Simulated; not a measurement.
# Sn2Sb, a composed functional: a self-consistent calculation at fixed positions

Program: an electronic-structure code (development build), plane waves with its own PAW datasets. The cell is a known structure type with other elements put in, then strained and with its atoms displaced. It was generated, and needn't be a real material.

## Input

Lengths are in Å, energies in eV and positions fractional. Keys for the starting density, mixing and convergence are left out.

```yaml
crystal:
  lattice:
    - [4.077704, -0.013094, 0.014138]
    - [-2.050192, 3.569126, -0.004241]
    - [0.015269, 0.003527, 4.459667]
  atoms:
    - { symbol: Sn, position: [0.312281, 0.635504, 0.522551] }
    - { symbol: Sn, position: [0.62006, 0.28634, 0.493492] }
    - { symbol: Sb, position: [0.914123, 0.90871, 0.940355] }
kpoints:
  mp_grid: { grid: [5, 5, 4], shift: [0.0, 0.5, 0.5] }
magnetization:
  spin_polarized: false
scf:
  occupations: { method: fermi_dirac, width: 0.0882 }
  lower_state_search: "off"
hamiltonian:
  pseudopotentials: { kind: paw }
  xc:
    exchange: { pbe: { weight: 1.0, kappa: 1.289, mu: 0.2102 } }
    correlation: lyp
basis:
  ecutwfc: 420
```

## Result

- Free energy: -18508.7048 eV per cell, -6169.5683 eV per atom (its zero depends on the PAW datasets)
- Energy extrapolated to zero smearing: -18508.6828 eV per cell
- Valence electrons: 43
- k-points at the start of the run: 50
- Spin: not polarised

Electrons near each atom are the smooth valence density's integral over a sphere (radii in Å: Sn 1.40, Sb 1.40). The spheres may overlap, only waves up to 11 Å⁻¹ are summed, and the values aren't ionic charges.

| Atom | Electrons |
|---|---|
| Sn 1 | 13.02 |
| Sn 2 | 12.99 |
| Sb 3 | 13.26 |

Long-wave Fourier components of the smooth valence density, as its integral over the cell times exp(-iG·r), in electrons:

| h k l | d, Å | Re | Im |
|---|---|---|---|
| 0 0 1 | 4.460 | -10.4 | 5.25 |
| 0 1 0 | 3.562 | 0.26 | 3.43 |
| 1 -1 0 | 3.549 | 1.30 | -0.04 |
| 1 0 0 | 3.529 | -1.64 | 2.95 |
| 0 1 1 | 2.786 | 10.5 | 7.93 |
| 1 -1 1 | 2.784 | 13.8 | 2.31 |
| 0 1 -1 | 2.781 | 16.0 | 4.01 |
| 1 0 1 | 2.777 | 14.7 | 8.19 |
| 1 -1 -1 | 2.770 | 16.0 | -3.18 |
| 1 0 -1 | 2.758 | 15.3 | 3.29 |
| 0 0 2 | 2.230 | 16.7 | 3.33 |
| 1 -2 0 | 2.058 | 15.3 | -6.38 |
| 1 1 0 | 2.047 | 12.1 | 10.0 |
| 2 -1 0 | 2.039 | 15.5 | 4.74 |

This state isn't known to be the ground state.
